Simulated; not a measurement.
# Tl3Ni3Hg, a composed functional: a self-consistent calculation at fixed positions

Program: an electronic-structure code (development build), plane waves with its own PAW datasets. The cell is a stack of two films. It was generated, and needn't be a real material.

## Input

Lengths are in Å, energies in eV and positions fractional. Keys for the starting density, mixing and convergence are left out.

```yaml
crystal:
  lattice:
    - [6.686091, -0.020793, 0.043488]
    - [-0.702716, 4.340568, 0.001479]
    - [0.038926, 0.008249, 6.027552]
  atoms:
    - { symbol: Tl, position: [0.126882, 0.83719, 0.333513] }
    - { symbol: Tl, position: [0.571475, 0.556727, 0.42328] }
    - { symbol: Ni, position: [0.849978, 0.198839, 0.371709] }
    - { symbol: Ni, position: [0.515133, 0.036148, 0.108006] }
    - { symbol: Tl, position: [0.589039, 0.647078, 0.786523] }
    - { symbol: Hg, position: [0.834847, 0.136341, 0.791121] }
    - { symbol: Ni, position: [0.339666, 0.132906, 0.791143] }
kpoints:
  mp_grid: { grid: [3, 4, 3], shift: [0.5, 0.0, 0.5] }
magnetization:
  spin_polarized: false
scf:
  occupations: { method: gaussian, width: 0.0585 }
  lower_state_search: "off"
hamiltonian:
  pseudopotentials: { kind: paw }
  xc: { exchange: rpbe, correlation: lda }
basis:
  ecutwfc: 420
```

## Result

- Free energy: -66206.2084 eV per cell, -9458.0298 eV per atom (its zero depends on the PAW datasets)
- Energy extrapolated to zero smearing: -66206.2035 eV per cell
- Valence electrons: 113
- k-points at the start of the run: 19
- Spin: not polarised

Electrons near each atom are the smooth valence density's integral over a sphere (radii in Å: Tl 1.40, Ni 1.38, Hg 1.40). The spheres may overlap, only waves up to 11 Å⁻¹ are summed, and the values aren't ionic charges.

| Atom | Electrons |
|---|---|
| Tl 1 | 11.25 |
| Tl 2 | 11.67 |
| Ni 3 | 17.41 |
| Ni 4 | 17.40 |
| Tl 5 | 11.85 |
| Hg 6 | 18.72 |
| Ni 7 | 17.32 |

Long-wave Fourier components of the smooth valence density, as its integral over the cell times exp(-iG·r), in electrons:

| h k l | d, Å | Re | Im |
|---|---|---|---|
| 1 0 0 | 6.596 | -18.5 | 19.2 |
| 0 0 1 | 6.027 | -2.36 | 6.74 |
| 1 0 1 | 4.479 | -15.5 | -13.4 |
| 1 0 -1 | 4.420 | -17.2 | 0.01 |
| 0 1 0 | 4.338 | 31.4 | -23.2 |
| 1 -1 0 | 3.930 | -9.88 | 3.83 |
| 0 1 1 | 3.526 | 26.0 | -1.65 |
| 0 1 -1 | 3.516 | 6.52 | -4.16 |
| 1 1 0 | 3.381 | 13.0 | -11.3 |
| 1 -1 1 | 3.300 | -10.8 | 14.6 |
| 2 0 0 | 3.298 | 4.91 | 15.2 |
| 1 -1 -1 | 3.284 | -8.28 | -24.2 |
| 0 0 2 | 3.014 | -26.2 | 28.1 |
| 1 1 1 | 2.960 | -21.3 | -1.54 |

This state isn't known to be the ground state.
